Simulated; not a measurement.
# Ga3Mg3Ce3, PBE: a self-consistent calculation at fixed positions

Program: an electronic-structure code (development build), plane waves with its own PAW datasets. The cell matches entry 4002634 of the Crystallography Open Database, at 1.007 times its volume per atom.

## Input

Lengths are in Å, energies in eV and positions fractional. Keys for the starting density, mixing and convergence are left out.

```yaml
crystal:
  lattice:
    - [3.771983, 6.533264, 0.0]
    - [-3.771983, 6.533264, 0.0]
    - [0.0, 0.0, 4.558252]
  atoms:
    - { symbol: Ga, position: [0.0, 0.0, 0.0] }
    - { symbol: Ga, position: [0.3333, 0.3334, 0.5] }
    - { symbol: Ga, position: [0.6667, 0.6666, 0.5] }
    - { symbol: Mg, position: [0.7572, 0.2428, 0.5] }
    - { symbol: Mg, position: [0.2428, 0.0, 0.5] }
    - { symbol: Mg, position: [0.0, 0.7572, 0.5] }
    - { symbol: Ce, position: [0.4224, 0.5776, 0.0] }
    - { symbol: Ce, position: [0.5776, 0.0, 0.0] }
    - { symbol: Ce, position: [0.0, 0.4224, 0.0] }
kpoints:
  mp_grid: { grid: [3, 3, 4], shift: [0.0, 0.0, 0.5] }
magnetization:
  spin_polarized: false
scf:
  occupations: { method: fermi_dirac }
  lower_state_search: "off"
hamiltonian:
  pseudopotentials: { kind: paw }
  xc: pbe
basis:
  ecutwfc: 420
```

## Result

- Free energy: -36850.7945 eV per cell, -4094.5327 eV per atom (its zero depends on the PAW datasets)
- Energy extrapolated to zero smearing: -36850.3771 eV per cell
- Valence electrons: 105
- k-points at the start of the run: 8
- Spin: not polarised

Electrons near each atom are the smooth valence density's integral over a sphere (radii in Å: Ga 1.40, Mg 1.40, Ce 1.40). The spheres may overlap, only waves up to 11 Å⁻¹ are summed, and the values aren't ionic charges.

| Atom | Electrons |
|---|---|
| Ga 1 | 12.03 |
| Ga 2 | 12.04 |
| Ga 3 | 12.04 |
| Mg 4 | 8.94 |
| Mg 5 | 8.94 |
| Mg 6 | 8.94 |
| Ce 7 | 9.32 |
| Ce 8 | 9.32 |
| Ce 9 | 9.32 |

Long-wave Fourier components of the smooth valence density, as its integral over the cell times exp(-iG·r), in electrons:

| h k l | d, Å | Re | Im |
|---|---|---|---|
| 0 1 0 | 6.533 | 2.51 | 0.00 |
| 1 0 0 | 6.533 | 2.52 | 0.00 |
| 1 1 0 | 6.533 | 2.52 | 0.00 |
| 0 0 1 | 4.558 | -13.1 | 0.00 |
| 1 -1 0 | 3.772 | 16.1 | -3.75 |
| 1 2 0 | 3.772 | 16.1 | -3.75 |
| 2 1 0 | 3.772 | 16.1 | 3.75 |
| 0 1 1 | 3.738 | 7.09 | 0.00 |
| 0 1 -1 | 3.738 | 7.09 | 0.00 |
| 1 0 1 | 3.738 | 7.08 | 0.00 |
| 1 0 -1 | 3.738 | 7.08 | 0.00 |
| 1 1 1 | 3.738 | 7.08 | 0.00 |
| 1 1 -1 | 3.738 | 7.08 | 0.00 |
| 0 2 0 | 3.267 | 3.63 | 0.00 |

This state isn't known to be the ground state.
